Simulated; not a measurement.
# Rh4Ge, r2SCAN: a self-consistent calculation at fixed positions

Program: an electronic-structure code (development build), plane waves with its own PAW datasets. The system is an isolated atom, molecule or cluster in a periodic box.

## Input

Lengths are in Å, energies in eV and positions fractional. Keys for the starting density, mixing and convergence are left out.

```yaml
crystal:
  lattice:
    - [15.63783, 0.0, 0.0]
    - [0.0, 15.63783, 0.0]
    - [0.0, 0.0, 15.63783]
  atoms:
    - { symbol: Rh, position: [0.370642866, 0.5, 0.581279295], spin: 1 }
    - { symbol: Rh, position: [0.5, 0.370642866, 0.581279295], spin: 1 }
    - { symbol: Ge, position: [0.5, 0.5, 0.5] }
    - { symbol: Rh, position: [0.629357134, 0.5, 0.581279295], spin: 1 }
    - { symbol: Rh, position: [0.5, 0.629357134, 0.581279295], spin: 1 }
kpoints:
  mp_grid: { grid: [1, 1, 1], shift: [0.0, 0.0, 0.0] }
magnetization:
  spin_polarized: true
scf:
  occupations: { method: gaussian, width: 0.0263 }
hamiltonian:
  pseudopotentials: { kind: paw }
  xc: r2scan
basis:
  ecutwfc: 500
```

## Result

- Free energy: -29950.2282 eV per cell, -5990.0456 eV per atom (its zero depends on the PAW datasets)
- Energy extrapolated to zero smearing: -29950.2282 eV per cell
- Valence electrons: 82
- k-points at the start of the run: 1 (the crystal's symmetry wasn't imposed)
- Spin: collinear
- Total spin moment of the cell: about 4.0 μB

Electrons near each atom are the smooth valence density's integral over a sphere (radii in Å: Rh 1.40, Ge 1.40). The spheres may overlap, only waves up to 11 Å⁻¹ are summed, and the values aren't ionic charges. The spin moments are the program's own, from other spheres that don't overlap.

| Atom | Electrons | Spin moment, μB |
|---|---|---|
| Rh 1 | 15.89 | 1.05 |
| Rh 2 | 15.92 | -0.26 |
| Ge 3 | 13.21 | 0.07 |
| Rh 4 | 15.89 | 1.05 |
| Rh 5 | 15.91 | 1.13 |

Long-wave Fourier components of the smooth valence density, as its integral over the cell times exp(-iG·r), in electrons:

| h k l | d, Å | Re | Im |
|---|---|---|---|
| 0 0 1 | 15.638 | -71.9 | 32.5 |
| 0 1 0 | 15.638 | -70.2 | -0.02 |
| 1 0 0 | 15.638 | -70.2 | 0.00 |
| 0 1 1 | 11.058 | 61.8 | -27.0 |
| 0 1 -1 | 11.058 | 61.7 | 27.0 |
| 1 0 1 | 11.058 | 61.7 | -27.0 |
| 1 0 -1 | 11.058 | 61.7 | 27.0 |
| 1 1 0 | 11.058 | 58.7 | 0.01 |
| 1 -1 0 | 11.058 | 58.7 | -0.01 |
| 1 1 1 | 9.028 | -52.0 | 21.7 |
| 1 1 -1 | 9.028 | -52.0 | -21.7 |
| 1 -1 1 | 9.028 | -52.0 | 21.7 |
| 1 -1 -1 | 9.028 | -52.0 | -21.7 |
| 0 0 2 | 7.819 | 45.9 | -53.5 |

A later search on this cell and these settings reached a state 50 meV per atom lower, so the state above isn't the ground state.
